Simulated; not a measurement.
# Sb4Er2, PBE +U: a self-consistent calculation at fixed positions

Program: an electronic-structure code (development build), plane waves with its own PAW datasets. The cell is a known structure type with other elements put in, at an estimated volume. It was generated, and needn't be a real material.

## Input

Lengths are in Å, energies in eV and positions fractional. Keys for the starting density, mixing and convergence are left out.

```yaml
crystal:
  lattice:
    - [0.0, 3.77430742, 0.0]
    - [5.2207357, -1.88715371, 0.0]
    - [-0.94435264, 1.88715371, -7.57080888]
  atoms:
    - { symbol: Sb, position: [0.2069, 0.2541, 0.9743] }
    - { symbol: Sb, position: [0.9271, 0.7459, 0.0257] }
    - { symbol: Er, position: [0.8444, 0.3844, 0.6956] }
    - { symbol: Er, position: [0.1556, 0.6156, 0.3044] }
    - { symbol: Sb, position: [0.5828, 0.7968, 0.6072] }
    - { symbol: Sb, position: [0.3932, 0.2032, 0.3928] }
kpoints:
  mp_grid: { grid: [5, 4, 3], shift: [0.5, 0.5, 0.5] }
magnetization:
  spin_polarized: true
scf:
  occupations: { method: cold, width: 0.2278 }
hamiltonian:
  pseudopotentials: { kind: paw }
  xc: pbe
  hubbard:
    projectors: all-electron-ortho-atomic
    sites: [{ species: Er, l: f, u_eff: 6.39 }]
basis:
  ecutwfc: 420
```

## Result

- Free energy: -50112.4222 eV per cell, -8352.0704 eV per atom (its zero depends on the PAW datasets)
- Energy extrapolated to zero smearing: -50112.4285 eV per cell
- Valence electrons: 104
- k-points at the start of the run: 30
- Spin: collinear
- Total spin moment of the cell: about 6.3 μB

Electrons near each atom are the smooth valence density's integral over a sphere (radii in Å: Sb 1.40, Er 1.40). The spheres may overlap, only waves up to 11 Å⁻¹ are summed, and the values aren't ionic charges. The spin moments are the program's own, from other spheres that don't overlap.

| Atom | Electrons | Spin moment, μB |
|---|---|---|
| Sb 1 | 13.23 | 0.00 |
| Sb 2 | 13.23 | 0.00 |
| Er 3 | 20.04 | 3.05 |
| Er 4 | 20.04 | 3.05 |
| Sb 5 | 13.21 | 0.02 |
| Sb 6 | 13.21 | 0.02 |

Long-wave Fourier components of the smooth valence density, as its integral over the cell times exp(-iG·r), in electrons:

| h k l | d, Å | Re | Im |
|---|---|---|---|
| 0 0 1 | 7.571 | -8.00 | 0.00 |
| 0 1 0 | 5.181 | -21.3 | 0.00 |
| 0 1 -1 | 4.546 | -9.04 | 0.00 |
| 0 1 1 | 4.048 | 14.6 | 0.00 |
| 0 0 2 | 3.785 | -0.95 | 0.00 |
| 1 0 0 | 3.486 | 12.7 | -6.44 |
| 1 -1 1 | 3.486 | 12.7 | -6.44 |
| 1 0 1 | 3.421 | -10.8 | -5.62 |
| 1 -1 0 | 3.421 | -10.8 | -5.62 |
| 0 1 -2 | 3.254 | 7.18 | 0.00 |
| 1 0 -1 | 2.961 | 42.4 | -2.24 |
| 1 -1 2 | 2.961 | 42.4 | -2.24 |
| 0 1 2 | 2.891 | 26.7 | 0.00 |
| 1 0 2 | 2.845 | 21.7 | -5.47 |

This state isn't known to be the ground state. An open f shell has many self-consistent states, and a run often ends in a higher one.
